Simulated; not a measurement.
# CrLu2N2, PBE with spin-orbit coupling: a self-consistent calculation at fixed positions

Program: an electronic-structure code (development build), plane waves with its own PAW datasets. The cell is a known structure type with other elements put in, at an estimated volume. It was generated, and needn't be a real material.

## Input

Lengths are in Å, energies in eV and positions fractional. Keys for the starting density, mixing and convergence are left out.

```yaml
crystal:
  lattice:
    - [0.0, 3.50611038, 0.0]
    - [3.50611038, 0.0, 0.0]
    - [1.75305519, 1.75305519, -6.19246439]
  atoms:
    - { symbol: Cr, position: [0.0, 0.0, 0.0], spin: 3, spin_axis: [0.26281, 0.26281, -0.92836] }
    - { symbol: Lu, position: [0.336, 0.336, 0.328] }
    - { symbol: Lu, position: [0.664, 0.664, 0.672] }
    - { symbol: "N", position: [0.1455, 0.1455, 0.709] }
    - { symbol: "N", position: [0.8545, 0.8545, 0.291] }
kpoints:
  mp_grid: { grid: [5, 5, 3], shift: [0.0, 0.0, 0.0] }
magnetization:
  noncollinear: true
  spin_orbit: true
scf:
  occupations: { method: fermi_dirac }
hamiltonian:
  pseudopotentials: { kind: paw_fr }
  xc: pbe
basis:
  ecutwfc: 420
```

## Result

- Free energy: -33649.9621 eV per cell, -6729.9924 eV per atom (its zero depends on the PAW datasets)
- Energy extrapolated to zero smearing: -33649.9067 eV per cell
- Valence electrons: 74
- k-points at the start of the run: 24
- Spin: spinor wavefunctions
- Total spin moment of the cell: about (0.0, 0.0, -2.4) μB

Electrons near each atom are the smooth valence density's integral over a sphere (radii in Å: Cr 1.40, Lu 1.40, N 1.02). The spheres may overlap, only waves up to 11 Å⁻¹ are summed, and the values aren't ionic charges. The spin moments are the program's own, under a smooth weight round each atom that overlaps its neighbours', so an atom can show some of a neighbour's spin and they needn't add up to the total.

| Atom | Electrons | Spin moment (x, y, z), μB |
|---|---|---|
| Cr 1 | 14.08 | -0.01, -0.01, -2.05 |
| Lu 2 | 22.99 | 0.00, 0.00, -0.02 |
| Lu 3 | 22.99 | 0.00, 0.00, -0.02 |
| N 4 | 4.93 | 0.00, 0.00, -0.12 |
| N 5 | 4.93 | 0.00, 0.00, -0.12 |

Long-wave Fourier components of the smooth valence density, as its integral over the cell times exp(-iG·r), in electrons:

| h k l | d, Å | Re | Im |
|---|---|---|---|
| 0 0 1 | 6.192 | -10.9 | 0.00 |
| 0 1 0 | 3.373 | -4.27 | 0.00 |
| 0 1 1 | 3.373 | -4.27 | 0.00 |
| 1 0 0 | 3.373 | -4.27 | 0.00 |
| 1 0 1 | 3.373 | -4.27 | 0.00 |
| 0 0 2 | 3.096 | -15.9 | 0.00 |
| 0 1 2 | 2.672 | 34.8 | 0.00 |
| 0 1 -1 | 2.672 | 34.8 | 0.00 |
| 1 0 2 | 2.672 | 34.8 | 0.00 |
| 1 0 -1 | 2.672 | 34.8 | 0.00 |
| 1 1 1 | 2.479 | 44.2 | 0.00 |
| 1 -1 0 | 2.479 | 44.2 | 0.00 |
| 1 1 0 | 2.302 | -7.24 | 0.00 |
| 1 1 2 | 2.302 | -7.24 | 0.00 |

This state isn't known to be the ground state.
